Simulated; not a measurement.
# Cu2Te4Ga2, PBE0: a self-consistent calculation at fixed positions

Program: an electronic-structure code (development build), plane waves with its own PAW datasets. The cell matches entry 1542204 of the Crystallography Open Database, at 1.027 times its volume per atom.

## Input

Lengths are in Å, energies in eV and positions fractional. Keys for the starting density, mixing and convergence are left out.

```yaml
crystal:
  lattice:
    - [0.0, 6.048022, 0.0]
    - [6.048022, 0.0, 0.0]
    - [3.024011, 3.024011, -6.00867]
  atoms:
    - { symbol: Cu, position: [0.0, 0.0, 0.0] }
    - { symbol: Cu, position: [0.75, 0.25, 0.5] }
    - { symbol: Te, position: [0.375, 0.375, 0.75] }
    - { symbol: Te, position: [0.625, 0.125, 0.25] }
    - { symbol: Te, position: [0.875, 0.875, 0.75] }
    - { symbol: Te, position: [0.125, 0.625, 0.25] }
    - { symbol: Ga, position: [0.5, 0.5, 0.0] }
    - { symbol: Ga, position: [0.25, 0.75, 0.5] }
kpoints:
  mp_grid: { grid: [2, 2, 2], shift: [0, 0, 0] }
magnetization:
  spin_polarized: false
scf:
  occupations: { method: fermi_dirac }
hamiltonian:
  pseudopotentials: { kind: paw }
  xc: pbe0
basis:
  ecutwfc: 420
```

## Result

The hybrid ran on the mesh above. Its free energy and density were then corrected to a 4×4×3 mesh, by adding the change that a PBE run showed between the two meshes.

- Free energy: -48752.9013 eV per cell, -6094.1127 eV per atom (its zero depends on the PAW datasets)
- Valence electrons: 128
- k-points at the start of the run: 4
- Spin: not polarised

Electrons near each atom are the smooth valence density's integral over a sphere (radii in Å: Cu 1.40, Te 1.40, Ga 1.40). The spheres may overlap, only waves up to 11 Å⁻¹ are summed, and the values aren't ionic charges.

| Atom | Electrons |
|---|---|
| Cu 1 | 18.54 |
| Cu 2 | 18.54 |
| Te 3 | 14.26 |
| Te 4 | 14.26 |
| Te 5 | 14.26 |
| Te 6 | 14.26 |
| Ga 7 | 12.06 |
| Ga 8 | 12.06 |

Long-wave Fourier components of the smooth valence density, as its integral over the cell times exp(-iG·r), in electrons:

| h k l | d, Å | Re | Im |
|---|---|---|---|
| 0 1 0 | 5.402 | 6.09 | -6.09 |
| 1 0 0 | 5.402 | 6.09 | 6.09 |
| 0 1 1 | 5.402 | 6.09 | 6.09 |
| 1 0 1 | 5.402 | 6.09 | -6.09 |
| 1 1 0 | 3.484 | 50.6 | 42.3 |
| 1 1 2 | 3.484 | 50.6 | -42.3 |
| 1 -1 1 | 3.484 | 50.6 | 42.3 |
| 1 -1 -1 | 3.484 | 50.6 | -42.3 |
| 0 1 -1 | 3.340 | 5.83 | 5.83 |
| 1 0 -1 | 3.340 | 5.83 | -5.83 |
| 0 1 2 | 3.340 | 5.83 | -5.83 |
| 1 0 2 | 3.340 | 5.83 | 5.83 |
| 0 2 1 | 3.024 | 9.69 | 0.00 |
| 2 0 1 | 3.024 | 9.69 | 0.00 |

This state isn't known to be the ground state.
